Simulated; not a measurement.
# Co2Br4, r2SCAN: a self-consistent calculation at fixed positions

Program: an electronic-structure code (development build), plane waves with its own PAW datasets. The cell is disordered. It was generated, and needn't be a real material.

## Input

Lengths are in Å, energies in eV and positions fractional. Keys for the starting density, mixing and convergence are left out.

```yaml
crystal:
  lattice:
    - [5.272493, 0.574308, 0.582603]
    - [-0.470838, 6.0972, 1.032928]
    - [-0.51305, -0.836955, 4.423501]
  atoms:
    - { symbol: Co, position: [0.731999, 0.558603, 0.754] }
    - { symbol: Co, position: [0.20119, 0.465793, 0.409924] }
    - { symbol: Br, position: [0.82072, 0.159445, 0.354839] }
    - { symbol: Br, position: [0.509398, 0.810675, 0.249761] }
    - { symbol: Br, position: [0.416336, 0.216276, 0.915809] }
    - { symbol: Br, position: [0.132741, 0.856097, 0.773463] }
kpoints:
  mp_grid: { grid: [4, 3, 4], shift: [0.5, 0.5, 0.0] }
magnetization:
  spin_polarized: false
scf:
  occupations: { method: fermi_dirac }
  lower_state_search: "off"
hamiltonian:
  pseudopotentials: { kind: paw }
  xc: r2scan
basis:
  ecutwfc: 500
```

## Result

- Free energy: -21428.6211 eV per cell, -3571.4369 eV per atom (its zero depends on the PAW datasets)
- Energy extrapolated to zero smearing: -21428.4354 eV per cell
- Valence electrons: 62
- k-points at the start of the run: 24
- Spin: not polarised

Electrons near each atom are the smooth valence density's integral over a sphere (radii in Å: Co 1.39, Br 1.40). The spheres may overlap, only waves up to 11 Å⁻¹ are summed, and the values aren't ionic charges.

| Atom | Electrons |
|---|---|
| Co 1 | 15.73 |
| Co 2 | 15.76 |
| Br 3 | 5.98 |
| Br 4 | 5.99 |
| Br 5 | 5.98 |
| Br 6 | 5.98 |

Long-wave Fourier components of the smooth valence density, as the integral over the cell of the density times exp(-iG·r), in electrons:

| h k l | d, Å | Re | Im |
|---|---|---|---|
| 0 1 0 | 6.194 | -19.8 | 1.67 |
| 1 0 0 | 5.328 | -1.07 | -0.84 |
| 0 0 1 | 4.529 | -10.1 | 5.38 |
| 1 1 0 | 4.140 | -6.62 | -1.27 |
| 1 -1 0 | 3.945 | 2.35 | 0.99 |
| 0 1 -1 | 3.672 | 17.3 | 7.65 |
| 0 1 1 | 3.640 | 4.13 | -4.08 |
| 1 0 -1 | 3.494 | 7.05 | 7.63 |
| 1 0 1 | 3.410 | -20.4 | 6.61 |
| 0 2 0 | 3.097 | 13.9 | -2.19 |
| 1 1 -1 | 3.095 | -12.1 | -8.81 |
| 1 1 1 | 3.018 | 16.5 | -6.82 |
| 1 -1 -1 | 2.993 | -23.5 | -23.3 |
| 1 -1 1 | 2.957 | 28.8 | -6.45 |

This state isn't known to be the ground state. Spin polarisation was switched off, and a magnetic state may lie much lower.
